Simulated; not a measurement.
# Pd2PrCl6Li, PBE: a self-consistent calculation at fixed positions

Program: an electronic-structure code (development build), plane waves with its own PAW datasets. The cell is a known structure type with other elements put in, at an estimated volume. It was generated, and needn't be a real material.

## Input

Lengths are in Å, energies in eV and positions fractional. Keys for the starting density, mixing and convergence are left out.

```yaml
crystal:
  lattice:
    - [0.0, 4.87221097, 4.87221097]
    - [4.87221097, 0.0, 4.87221097]
    - [4.87221097, 4.87221097, 0.0]
  atoms:
    - { symbol: Pd, position: [0.25, 0.25, 0.25] }
    - { symbol: Pd, position: [0.75, 0.75, 0.75] }
    - { symbol: Pr, position: [0.0, 0.0, 0.0] }
    - { symbol: Cl, position: [0.7561, 0.2439, 0.2439] }
    - { symbol: Cl, position: [0.2439, 0.7561, 0.2439] }
    - { symbol: Cl, position: [0.2439, 0.7561, 0.7561] }
    - { symbol: Cl, position: [0.7561, 0.2439, 0.7561] }
    - { symbol: Cl, position: [0.2439, 0.2439, 0.7561] }
    - { symbol: Cl, position: [0.7561, 0.7561, 0.2439] }
    - { symbol: Li, position: [0.5, 0.5, 0.5] }
kpoints:
  mp_grid: { grid: [3, 3, 3], shift: [0.0, 0.0, 0.0] }
magnetization:
  spin_polarized: true
scf:
  occupations: { method: fermi_dirac }
hamiltonian:
  pseudopotentials: { kind: paw }
  xc: pbe
basis:
  ecutwfc: 420
```

## Result

- Free energy: -27568.5869 eV per cell, -2756.8587 eV per atom (its zero depends on the PAW datasets)
- Energy extrapolated to zero smearing: -27568.4084 eV per cell
- Valence electrons: 94
- k-points at the start of the run: 4
- Spin: collinear
- Total spin moment of the cell: about 0.1 μB

Electrons near each atom are the smooth valence density's integral over a sphere (radii in Å: Pd 1.40, Pr 1.40, Cl 1.28, Li 1.40). The spheres may overlap, only waves up to 11 Å⁻¹ are summed, and the values aren't ionic charges. The spin moments are the program's own, from other spheres that don't overlap.

| Atom | Electrons | Spin moment, μB |
|---|---|---|
| Pd 1 | 16.80 | -0.41 |
| Pd 2 | 16.80 | -0.41 |
| Pr 3 | 11.08 | 1.07 |
| Cl 4 | 6.31 | -0.03 |
| Cl 5 | 6.31 | -0.03 |
| Cl 6 | 6.31 | -0.03 |
| Cl 7 | 6.31 | -0.03 |
| Cl 8 | 6.31 | -0.03 |
| Cl 9 | 6.31 | -0.03 |
| Li 10 | 2.76 | 0.00 |

Long-wave Fourier components of the smooth valence density, as its integral over the cell times exp(-iG·r), in electrons:

| h k l | d, Å | Re | Im |
|---|---|---|---|
| 0 0 1 | 5.626 | 8.78 | 0.00 |
| 0 1 0 | 5.626 | 8.78 | 0.00 |
| 1 0 0 | 5.626 | 8.78 | 0.00 |
| 1 1 1 | 5.626 | 8.78 | 0.00 |
| 0 1 1 | 4.872 | -7.93 | 0.00 |
| 1 0 1 | 4.872 | -7.93 | 0.00 |
| 1 1 0 | 4.872 | -7.93 | 0.00 |
| 1 2 1 | 3.445 | 26.0 | 0.00 |
| 2 1 1 | 3.445 | 26.0 | 0.00 |
| 0 1 -1 | 3.445 | 26.0 | 0.00 |
| 1 0 -1 | 3.445 | 26.0 | 0.00 |
| 1 1 2 | 3.445 | 26.0 | 0.00 |
| 1 -1 0 | 3.445 | 26.0 | 0.00 |
| 0 1 2 | 2.938 | 3.34 | 0.00 |

This state isn't known to be the ground state. An open f shell has many self-consistent states, and a run often ends in a higher one.
